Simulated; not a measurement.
# Ga8O24La8, PBE: a self-consistent calculation at fixed positions

Program: an electronic-structure code (development build), plane waves with its own PAW datasets. The cell is a slab in vacuum. It was generated, and needn't be a real material.

## Input

Lengths are in Å, energies in eV and positions fractional. Keys for the starting density, mixing and convergence are left out.

```yaml
crystal:
  lattice:
    - [5.652181, 0.0, 0.0]
    - [2.470654, 9.350409, 0.0]
    - [0.0, 0.0, 17.391028]
  atoms:
    - { symbol: Ga, position: [0.946005, 0.901206, 0.022779] }
    - { symbol: Ga, position: [0.682443, 0.459721, 0.156832] }
    - { symbol: Ga, position: [0.40023, 0.003207, 0.310011] }
    - { symbol: Ga, position: [0.13338, 0.568263, 0.44576] }
    - { symbol: Ga, position: [0.326425, 0.171608, 0.107622] }
    - { symbol: Ga, position: [0.041081, 0.749384, 0.226145] }
    - { symbol: Ga, position: [0.75185, 0.286284, 0.379246] }
    - { symbol: Ga, position: [0.507833, 0.828712, 0.517742] }
    - { symbol: O, position: [0.986241, 0.315339, 0.119294] }
    - { symbol: O, position: [0.675887, 0.847695, 0.256612] }
    - { symbol: O, position: [0.430088, 0.412102, 0.396519] }
    - { symbol: O, position: [0.153991, 0.970159, 0.537875] }
    - { symbol: O, position: [0.733357, 0.770718, 0.014581] }
    - { symbol: O, position: [0.457279, 0.345383, 0.139352] }
    - { symbol: O, position: [0.195482, 0.867491, 0.292917] }
    - { symbol: O, position: [0.920097, 0.415516, 0.429564] }
    - { symbol: O, position: [0.046356, 0.822063, 0.126338] }
    - { symbol: O, position: [0.769659, 0.375879, 0.271203] }
    - { symbol: O, position: [0.490793, 0.922532, 0.416486] }
    - { symbol: O, position: [0.207815, 0.467937, 0.551775] }
    - { symbol: O, position: [0.625519, 0.059411, 0.072759] }
    - { symbol: O, position: [0.398375, 0.596411, 0.21848] }
    - { symbol: O, position: [0.095033, 0.146421, 0.352631] }
    - { symbol: O, position: [0.857021, 0.697698, 0.501749] }
    - { symbol: O, position: [0.15301, 0.034584, 0.047748] }
    - { symbol: O, position: [0.89846, 0.593077, 0.182048] }
    - { symbol: O, position: [0.612513, 0.13342, 0.326039] }
    - { symbol: O, position: [0.315153, 0.694033, 0.471359] }
    - { symbol: O, position: [0.58118, 0.53847, 0.063392] }
    - { symbol: O, position: [0.338779, 0.079761, 0.194607] }
    - { symbol: O, position: [0.043712, 0.636995, 0.348515] }
    - { symbol: O, position: [0.779978, 0.193555, 0.478603] }
    - { symbol: La, position: [0.491304, 0.81123, 0.131561] }
    - { symbol: La, position: [0.237249, 0.355605, 0.278161] }
    - { symbol: La, position: [0.928631, 0.924729, 0.418227] }
    - { symbol: La, position: [0.676778, 0.457454, 0.553271] }
    - { symbol: La, position: [0.121787, 0.570966, 0.060049] }
    - { symbol: La, position: [0.821927, 0.10974, 0.197553] }
    - { symbol: La, position: [0.595022, 0.642129, 0.342117] }
    - { symbol: La, position: [0.342901, 0.185072, 0.487597] }
kpoints:
  mp_grid: { grid: [4, 2, 1], shift: [0.0, 0.5, 0.0] }
magnetization:
  spin_polarized: false
scf:
  occupations: { method: fermi_dirac }
  lower_state_search: "off"
hamiltonian:
  pseudopotentials: { kind: paw }
  xc: pbe
basis:
  ecutwfc: 420
```

## Result

- Free energy: -93911.6937 eV per cell, -2347.7923 eV per atom (its zero depends on the PAW datasets)
- Energy extrapolated to zero smearing: -93911.6312 eV per cell
- Valence electrons: 336
- k-points at the start of the run: 4
- Spin: not polarised

Electrons near each atom are the smooth valence density's integral over a sphere (radii in Å: Ga 1.40, O 0.95, La 1.40). The spheres may overlap, only waves up to 11 Å⁻¹ are summed, and the values aren't ionic charges.

| Atom | Electrons |
|---|---|
| Ga 1 | 12.23 |
| Ga 2 | 12.94 |
| Ga 3 | 12.58 |
| Ga 4 | 13.03 |
| Ga 5 | 13.03 |
| Ga 6 | 12.54 |
| Ga 7 | 12.83 |
| Ga 8 | 12.15 |
| O 9 | 5.59 |
| O 10 | 5.65 |
| O 11 | 5.70 |
| O 12 | 5.48 |
| O 13 | 5.54 |
| O 14 | 5.65 |
| O 15 | 5.67 |
| O 16 | 5.65 |
| O 17 | 5.74 |
| O 18 | 5.63 |
| O 19 | 5.69 |
| O 20 | 5.52 |
| O 21 | 5.63 |
| O 22 | 5.63 |
| O 23 | 5.64 |
| O 24 | 5.57 |
| O 25 | 5.53 |
| O 26 | 5.67 |
| O 27 | 5.69 |
| O 28 | 5.68 |
| O 29 | 5.62 |
| O 30 | 5.75 |
| O 31 | 5.67 |
| O 32 | 5.62 |
| La 33 | 8.15 |
| La 34 | 8.07 |
| La 35 | 8.08 |
| La 36 | 8.03 |
| La 37 | 8.09 |
| La 38 | 8.06 |
| La 39 | 8.08 |
| La 40 | 8.06 |

Long-wave Fourier components of the smooth valence density, as its integral over the cell times exp(-iG·r), in electrons:

| h k l | d, Å | Re | Im |
|---|---|---|---|
| 0 0 1 | 17.391 | -40.4 | -178 |
| 0 1 0 | 9.350 | 0.39 | 14.5 |
| 0 0 2 | 8.695 | 34.4 | -18.3 |
| 0 1 1 | 8.236 | 12.9 | 1.94 |
| 0 1 -1 | 8.236 | 16.5 | 6.61 |
| 0 1 2 | 6.368 | 5.80 | 18.9 |
| 0 1 -2 | 6.368 | -3.46 | 8.02 |
| 0 0 3 | 5.797 | -32.9 | -41.8 |
| 1 0 0 | 5.465 | -2.76 | -1.13 |
| 1 1 0 | 5.351 | -3.17 | 1.78 |
| 1 0 1 | 5.213 | 10.2 | 11.3 |
| 1 0 -1 | 5.213 | 9.02 | 3.37 |
| 1 1 1 | 5.114 | 0.40 | 10.4 |
| 1 1 -1 | 5.114 | -3.44 | 9.42 |

This state isn't known to be the ground state.
